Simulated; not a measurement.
# Ca2Sb6, a composed functional: a self-consistent calculation at fixed positions

Program: an electronic-structure code (development build), plane waves with its own PAW datasets. The cell is a known structure type with other elements put in, then strained and with its atoms displaced. It was generated, and needn't be a real material.

## Input

Lengths are in Å, energies in eV and positions fractional. Keys for the starting density, mixing and convergence are left out.

```yaml
crystal:
  lattice:
    - [6.055674, -0.064513, 0.026876]
    - [1.427847, 6.006403, -0.147756]
    - [1.033965, 1.765111, 5.782724]
  atoms:
    - { symbol: Ca, position: [0.293952, 0.37766, 0.396493] }
    - { symbol: Ca, position: [0.682881, 0.637864, 0.616192] }
    - { symbol: Sb, position: [0.019346, 0.197622, 0.998966] }
    - { symbol: Sb, position: [0.992383, 0.789172, 0.003573] }
    - { symbol: Sb, position: [0.142584, 0.810325, 0.591743] }
    - { symbol: Sb, position: [0.862265, 0.171735, 0.420872] }
    - { symbol: Sb, position: [0.37542, 0.221862, 0.919889] }
    - { symbol: Sb, position: [0.598089, 0.756891, 0.096539] }
kpoints:
  mp_grid: { grid: [3, 3, 3], shift: [0.0, 0.0, 0.5] }
magnetization:
  spin_polarized: false
scf:
  occupations: { method: gaussian, width: 0.0467 }
  lower_state_search: "off"
hamiltonian:
  pseudopotentials: { kind: paw }
  xc: { exchange: r2scan, correlation: pbesol }
basis:
  ecutwfc: 500
```

## Result

- Free energy: -42698.9404 eV per cell, -5337.3675 eV per atom (its zero depends on the PAW datasets)
- Energy extrapolated to zero smearing: -42698.9404 eV per cell
- Valence electrons: 110
- k-points at the start of the run: 14
- Spin: not polarised

Electrons near each atom are the smooth valence density's integral over a sphere (radii in Å: Ca 1.40, Sb 1.40). The spheres may overlap, only waves up to 11 Å⁻¹ are summed, and the values aren't ionic charges.

| Atom | Electrons |
|---|---|
| Ca 1 | 8.43 |
| Ca 2 | 8.41 |
| Sb 3 | 13.83 |
| Sb 4 | 13.61 |
| Sb 5 | 13.47 |
| Sb 6 | 13.42 |
| Sb 7 | 13.68 |
| Sb 8 | 13.42 |

Long-wave Fourier components of the smooth valence density, as its integral over the cell times exp(-iG·r), in electrons:

| h k l | d, Å | Re | Im |
|---|---|---|---|
| 1 0 0 | 5.870 | 16.5 | -3.21 |
| 0 0 1 | 5.822 | 12.6 | 0.05 |
| 0 1 0 | 5.801 | 9.51 | 1.62 |
| 0 1 1 | 4.807 | 3.00 | 0.04 |
| 1 1 0 | 4.559 | 3.84 | -1.72 |
| 1 0 1 | 4.386 | 7.22 | -1.21 |
| 1 1 1 | 4.260 | -25.6 | -2.43 |
| 1 0 -1 | 3.920 | -8.56 | -2.65 |
| 1 -1 0 | 3.796 | 22.2 | 1.78 |
| 0 1 -1 | 3.647 | 11.4 | -0.73 |
| 1 -1 -1 | 3.343 | -5.27 | -2.30 |
| 1 1 -1 | 3.160 | -16.7 | -2.11 |
| 1 -1 1 | 3.039 | 32.8 | -3.25 |
| 0 1 2 | 2.938 | 45.7 | -1.71 |

This state isn't known to be the ground state.
